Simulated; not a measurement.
# PbFCa, r2SCAN: a self-consistent calculation at fixed positions

Program: an electronic-structure code (development build), plane waves with its own PAW datasets. The system is an isolated atom, molecule or cluster in a periodic box.

## Input

Lengths are in Å, energies in eV and positions fractional. Keys for the starting density, mixing and convergence are left out.

```yaml
crystal:
  lattice:
    - [16.084181, 0.0, 0.0]
    - [0.0, 16.084181, 0.0]
    - [0.0, 0.0, 16.084181]
  atoms:
    - { symbol: Pb, position: [0.5, 0.5, 0.5] }
    - { symbol: F, position: [0.5, 0.5, 0.624154917] }
    - { symbol: Ca, position: [0.5, 0.5, 0.748309834] }
kpoints:
  mp_grid: { grid: [1, 1, 1], shift: [0.0, 0.0, 0.0] }
magnetization:
  spin_polarized: false
scf:
  occupations: { method: fermi_dirac }
  lower_state_search: "off"
hamiltonian:
  pseudopotentials: { kind: paw }
  xc: r2scan
total_charge: 1
basis:
  ecutwfc: 500
```

## Result

- Free energy: -14545.2198 eV per cell, -4848.4066 eV per atom (its zero depends on the PAW datasets)
- Energy extrapolated to zero smearing: -14545.0324 eV per cell
- Valence electrons: 30
- k-points at the start of the run: 1
- Spin: not polarised

Electrons near each atom are the smooth valence density's integral over a sphere (radii in Å: Pb 1.40, F 0.96, Ca 1.40). The spheres may overlap, only waves up to 11 Å⁻¹ are summed, and the values aren't ionic charges.

| Atom | Electrons |
|---|---|
| Pb 1 | 11.97 |
| F 2 | 6.82 |
| Ca 3 | 8.41 |

Long-wave Fourier components of the smooth valence density, as its integral over the cell times exp(-iG·r), in electrons:

| h k l | d, Å | Re | Im |
|---|---|---|---|
| 0 0 1 | 16.084 | -18.4 | 14.0 |
| 0 1 0 | 16.084 | -29.4 | 0.00 |
| 1 0 0 | 16.084 | -29.4 | 0.00 |
| 0 1 1 | 11.373 | 18.1 | -13.8 |
| 0 1 -1 | 11.373 | 18.1 | 13.8 |
| 1 0 1 | 11.373 | 18.1 | -13.8 |
| 1 0 -1 | 11.373 | 18.1 | 13.8 |
| 1 1 0 | 11.373 | 28.7 | 0.00 |
| 1 -1 0 | 11.373 | 28.7 | 0.00 |
| 1 1 1 | 9.286 | -17.7 | 13.5 |
| 1 1 -1 | 9.286 | -17.7 | -13.5 |
| 1 -1 1 | 9.286 | -17.7 | 13.5 |
| 1 -1 -1 | 9.286 | -17.7 | -13.5 |
| 0 0 2 | 8.042 | 3.98 | -7.18 |

This state isn't known to be the ground state.
